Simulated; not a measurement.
# PdSiAu3, r2SCAN +U: a self-consistent calculation at fixed positions

Program: an electronic-structure code (development build), plane waves with its own PAW datasets. The cell is a known structure type with other elements put in, at an estimated volume. It was generated, and needn't be a real material.

## Input

Lengths are in Å, energies in eV and positions fractional. Keys for the starting density, mixing and convergence are left out.

```yaml
crystal:
  lattice:
    - [3.02040535, 5.23149375, 0.0]
    - [-3.02040535, 5.23149375, 0.0]
    - [0.0, 0.0, 6.09142821]
  atoms:
    - { symbol: Pd, position: [0.3333, 0.3334, 0.4999] }
    - { symbol: Si, position: [0.0, 0.0, 0.3382] }
    - { symbol: Au, position: [0.0, 0.6601, 0.23403] }
    - { symbol: Au, position: [0.3399, 0.0, 0.23403] }
    - { symbol: Au, position: [0.6601, 0.3399, 0.23403] }
kpoints:
  mp_grid: { grid: [4, 4, 3], shift: [0.0, 0.0, 0.0] }
magnetization:
  spin_polarized: false
scf:
  occupations: { method: fermi_dirac }
  lower_state_search: "off"
hamiltonian:
  pseudopotentials: { kind: paw }
  xc: r2scan
  hubbard:
    projectors: all-electron-ortho-atomic
    sites: [{ species: Pd, l: d, u: 4.28, j: 0.62 }]
basis:
  ecutwfc: 500
```

## Result

- Free energy: -47109.2482 eV per cell, -9421.8496 eV per atom (its zero depends on the PAW datasets)
- Energy extrapolated to zero smearing: -47109.2068 eV per cell
- Valence electrons: 79
- k-points at the start of the run: 26
- Spin: not polarised

Electrons near each atom are the smooth valence density's integral over a sphere (radii in Å: Pd 1.40, Si 1.40, Au 1.40). The spheres may overlap, only waves up to 11 Å⁻¹ are summed, and the values aren't ionic charges.

| Atom | Electrons |
|---|---|
| Pd 1 | 17.32 |
| Si 2 | 4.31 |
| Au 3 | 17.93 |
| Au 4 | 17.92 |
| Au 5 | 17.92 |

Eigenvalues of the Hubbard occupation matrices (for one spin):

- Pd 1 4d: 0.96 0.96 0.98 0.99 0.99

Long-wave Fourier components of the smooth valence density, as its integral over the cell times exp(-iG·r), in electrons:

| h k l | d, Å | Re | Im |
|---|---|---|---|
| 0 0 1 | 6.091 | -12.7 | -52.4 |
| 0 1 0 | 5.231 | -6.29 | -13.4 |
| 1 0 0 | 5.231 | -6.28 | -13.4 |
| 1 1 0 | 5.231 | -6.28 | 13.4 |
| 0 1 1 | 3.969 | 5.94 | 11.4 |
| 0 1 -1 | 3.969 | 6.11 | 12.7 |
| 1 0 1 | 3.969 | 5.93 | 11.4 |
| 1 0 -1 | 3.969 | 6.10 | 12.7 |
| 1 1 1 | 3.969 | 6.10 | -12.7 |
| 1 1 -1 | 3.969 | 5.93 | -11.4 |
| 0 0 2 | 3.046 | -23.6 | -5.76 |
| 1 -1 0 | 3.020 | -4.86 | -30.6 |
| 1 2 0 | 3.020 | -4.86 | -30.6 |
| 2 1 0 | 3.020 | -4.86 | 30.6 |

This state isn't known to be the ground state.
